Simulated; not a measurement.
# F6TiAg, PBE +U: a self-consistent calculation at fixed positions

Program: an electronic-structure code (development build), plane waves with its own PAW datasets. The cell is strained, with displaced atoms. It was generated, and needn't be a real material.

## Input

Lengths are in Å, energies in eV and positions fractional. Keys for the starting density, mixing and convergence are left out.

```yaml
crystal:
  lattice:
    - [5.216878, 0.019548, 0.032273]
    - [-2.470171, 4.687673, 0.027054]
    - [-0.10839, -3.058224, 4.783842]
  atoms:
    - { symbol: F, position: [0.585487, 0.443388, 0.717204], spin: 0.0 }
    - { symbol: F, position: [0.409878, 0.513605, 0.241455], spin: 0.0 }
    - { symbol: Ti, position: [0.503886, 0.007657, 0.503132], spin: 1.0 }
    - { symbol: F, position: [0.269745, 0.859258, 0.736328], spin: 0.0 }
    - { symbol: F, position: [0.791036, 0.182414, 0.307818], spin: 0.0 }
    - { symbol: F, position: [0.854406, 0.122986, 0.732685], spin: 0.0 }
    - { symbol: F, position: [0.157212, 0.917582, 0.28695], spin: 0.0 }
    - { symbol: Ag, position: [0.998182, 0.996846, 0.011614], spin: 0.0 }
kpoints:
  mp_grid: { grid: [4, 5, 4], shift: [0.0, 0.0, 0.0] }
magnetization:
  spin_polarized: true
scf:
  occupations: { method: fermi_dirac }
hamiltonian:
  pseudopotentials: { kind: paw }
  xc: pbe
  hubbard:
    projectors: all-electron-ortho-atomic
    sites: [{ species: Ti, l: d, u_eff: 4.98 }]
    double_counting: amf
basis:
  ecutwfc: 420
```

## Result

- Free energy: -14943.2970 eV per cell, -1867.9121 eV per atom (its zero depends on the PAW datasets)
- Energy extrapolated to zero smearing: -14943.2450 eV per cell
- Valence electrons: 73
- k-points at the start of the run: 42
- Spin: collinear
- Total spin moment of the cell: about -1.0 μB

Electrons near each atom are the smooth valence density's integral over a sphere (radii in Å: F 0.96, Ti 1.40, Ag 1.40). The spheres may overlap, only waves up to 11 Å⁻¹ are summed, and the values aren't ionic charges. The spin moments are the program's own, from other spheres that don't overlap.

| Atom | Electrons | Spin moment, μB |
|---|---|---|
| F 1 | 6.68 | -0.03 |
| F 2 | 6.64 | -0.06 |
| Ti 3 | 11.61 | 0.00 |
| F 4 | 6.66 | -0.07 |
| F 5 | 6.67 | -0.09 |
| F 6 | 6.69 | -0.05 |
| F 7 | 6.72 | -0.06 |
| Ag 8 | 17.86 | -0.54 |

Eigenvalues of the Hubbard occupation matrices (spin up; spin down):

- Ti 3 3d: 0.15 0.16 0.17 0.26 0.28; 0.15 0.16 0.17 0.26 0.28

Long-wave Fourier components of the smooth valence density, as the integral over the cell of the density times exp(-iG·r), in electrons:

| h k l | d, Å | Re | Im |
|---|---|---|---|
| 0 0 1 | 4.812 | 0.50 | -0.57 |
| 0 1 -1 | 4.434 | 4.35 | 2.27 |
| 1 0 0 | 4.421 | 3.76 | -0.20 |
| 1 -1 0 | 4.304 | 4.82 | -0.81 |
| 0 1 0 | 3.980 | 27.1 | -3.85 |
| 1 0 -1 | 3.869 | 26.2 | 1.17 |
| 1 -1 1 | 3.799 | 27.2 | -3.23 |
| 1 0 1 | 2.864 | 14.1 | -4.09 |
| 0 1 -2 | 2.829 | 14.4 | -0.67 |
| 1 -1 -1 | 2.828 | 17.3 | 4.34 |
| 1 1 -1 | 2.724 | 8.79 | 1.90 |
| 1 -2 1 | 2.646 | 1.40 | -0.72 |
| 2 -1 0 | 2.607 | 0.68 | 1.41 |
| 0 1 1 | 2.486 | 2.99 | 2.24 |

This state isn't known to be the ground state.
